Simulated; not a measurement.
# NiRh2Se4, PBE: a self-consistent calculation at fixed positions

Program: an electronic-structure code (development build), plane waves with its own PAW datasets. The cell is a slab in vacuum. It was generated, and needn't be a real material.

## Input

Lengths are in Å, energies in eV and positions fractional. Keys for the starting density, mixing and convergence are left out.

```yaml
crystal:
  lattice:
    - [6.49845, 0.0, 0.0]
    - [0.987696, 3.59173, 0.0]
    - [0.0, 0.0, 17.351916]
  atoms:
    - { symbol: Ni, position: [0.918911, 0.02106, 0.055434] }
    - { symbol: Rh, position: [0.055757, 0.467151, 0.294903] }
    - { symbol: Rh, position: [0.27804, 0.779307, 0.140876] }
    - { symbol: Se, position: [0.193436, 0.448682, 0.054799] }
    - { symbol: Se, position: [0.65903, 0.732669, 0.073326] }
    - { symbol: Se, position: [0.977616, 0.001386, 0.205273] }
    - { symbol: Se, position: [0.431831, 0.268904, 0.227235] }
kpoints:
  mp_grid: { grid: [3, 5, 1], shift: [0.5, 0.5, 0.0] }
magnetization:
  spin_polarized: false
scf:
  occupations: { method: gaussian, width: 0.0188 }
hamiltonian:
  pseudopotentials: { kind: paw }
  xc: pbe
basis:
  ecutwfc: 420
```

## Result

- Free energy: -40519.5209 eV per cell, -5788.5030 eV per atom (its zero depends on the PAW datasets)
- Energy extrapolated to zero smearing: -40519.5197 eV per cell
- Valence electrons: 116
- k-points at the start of the run: 8
- Spin: not polarised

Electrons near each atom are the smooth valence density's integral over a sphere (radii in Å: Ni 1.38, Rh 1.40, Se 1.40). The spheres may overlap, only waves up to 11 Å⁻¹ are summed, and the values aren't ionic charges.

| Atom | Electrons |
|---|---|
| Ni 1 | 17.56 |
| Rh 2 | 16.03 |
| Rh 3 | 16.82 |
| Se 4 | 15.35 |
| Se 5 | 14.92 |
| Se 6 | 15.24 |
| Se 7 | 14.91 |

Long-wave Fourier components of the smooth valence density, as the integral over the cell of the density times exp(-iG·r), in electrons:

| h k l | d, Å | Re | Im |
|---|---|---|---|
| 0 0 1 | 17.352 | 58.3 | -78.2 |
| 0 0 2 | 8.676 | -9.90 | -52.2 |
| 1 0 0 | 6.266 | 24.3 | -17.2 |
| 1 0 1 | 5.893 | -8.78 | -17.6 |
| 1 0 -1 | 5.893 | 24.4 | 12.9 |
| 0 0 3 | 5.784 | -0.31 | -15.0 |
| 1 0 2 | 5.080 | -6.00 | 13.6 |
| 1 0 -2 | 5.080 | 5.17 | 14.3 |
| 0 0 4 | 4.338 | 11.8 | -28.7 |
| 1 0 3 | 4.250 | 21.8 | 7.17 |
| 1 0 -3 | 4.250 | 6.89 | 10.1 |
| 0 1 0 | 3.592 | 2.60 | 3.70 |
| 1 0 4 | 3.567 | 15.3 | -14.7 |
| 1 0 -4 | 3.567 | -0.12 | 18.8 |

This state isn't known to be the ground state. Spin polarisation was switched off, and a magnetic state may lie much lower.
